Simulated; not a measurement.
# V2Cl2O2, PBE +U: a self-consistent calculation at fixed positions

Program: an electronic-structure code (development build), plane waves with its own PAW datasets. The cell is strained, with displaced atoms. It was generated, and needn't be a real material.

## Input

Lengths are in Å, energies in eV and positions fractional. Keys for the starting density, mixing and convergence are left out.

```yaml
crystal:
  lattice:
    - [3.771875, -0.055516, 0.011848]
    - [-0.048466, 3.300938, -0.023814]
    - [0.024792, -0.057082, 8.012276]
  atoms:
    - { symbol: V, position: [0.026103, 0.479448, 0.126371] }
    - { symbol: V, position: [0.487294, 0.980292, 0.894362] }
    - { symbol: Cl, position: [0.9803, 0.047292, 0.32737] }
    - { symbol: Cl, position: [0.471966, 0.511051, 0.688614] }
    - { symbol: O, position: [0.989099, 0.008111, 0.937091] }
    - { symbol: O, position: [0.526161, 0.475255, 0.055372] }
kpoints:
  mp_grid: { grid: [5, 6, 3], shift: [0.5, 0.5, 0.5] }
magnetization:
  spin_polarized: true
scf:
  occupations: { method: fermi_dirac }
hamiltonian:
  pseudopotentials: { kind: paw }
  xc: pbe
  hubbard:
    projectors: all-electron-ortho-atomic
    sites: [{ species: V, l: d, u_eff: 5.6 }]
basis:
  ecutwfc: 420
```

## Result

- Free energy: -9117.4858 eV per cell, -1519.5810 eV per atom (its zero depends on the PAW datasets)
- Energy extrapolated to zero smearing: -9117.4858 eV per cell
- Valence electrons: 52
- k-points at the start of the run: 45
- Spin: collinear
- Total spin moment of the cell: about 4.0 μB

Electrons near each atom are the smooth valence density's integral over a sphere (radii in Å: V 1.40, Cl 1.28, O 0.95). The spheres may overlap, only waves up to 11 Å⁻¹ are summed, and the values aren't ionic charges. The spin moments are the program's own, from other spheres that don't overlap.

| Atom | Electrons | Spin moment, μB |
|---|---|---|
| V 1 | 12.45 | 1.56 |
| V 2 | 12.70 | 1.50 |
| Cl 3 | 6.35 | -0.02 |
| Cl 4 | 6.34 | -0.02 |
| O 5 | 5.80 | -0.02 |
| O 6 | 5.81 | -0.03 |

Long-wave Fourier components of the smooth valence density, as its integral over the cell times exp(-iG·r), in electrons:

| h k l | d, Å | Re | Im |
|---|---|---|---|
| 0 0 1 | 8.011 | 23.2 | -0.56 |
| 0 0 2 | 4.006 | 3.63 | 0.67 |
| 1 0 0 | 3.771 | -0.01 | -1.34 |
| 1 0 1 | 3.419 | -0.56 | -16.1 |
| 1 0 -1 | 3.404 | -1.90 | 15.1 |
| 0 1 0 | 3.300 | -0.11 | -1.94 |
| 0 1 -1 | 3.066 | 3.20 | -8.14 |
| 0 1 1 | 3.036 | -2.27 | 7.28 |
| 1 0 2 | 2.754 | -2.89 | -4.10 |
| 1 0 -2 | 2.737 | -0.73 | 5.65 |
| 0 0 3 | 2.671 | 0.62 | 1.14 |
| 0 1 -2 | 2.565 | 3.36 | -23.6 |
| 0 1 2 | 2.529 | 0.83 | 23.2 |
| 1 -1 0 | 2.520 | -1.40 | 3.35 |

This state isn't known to be the ground state.
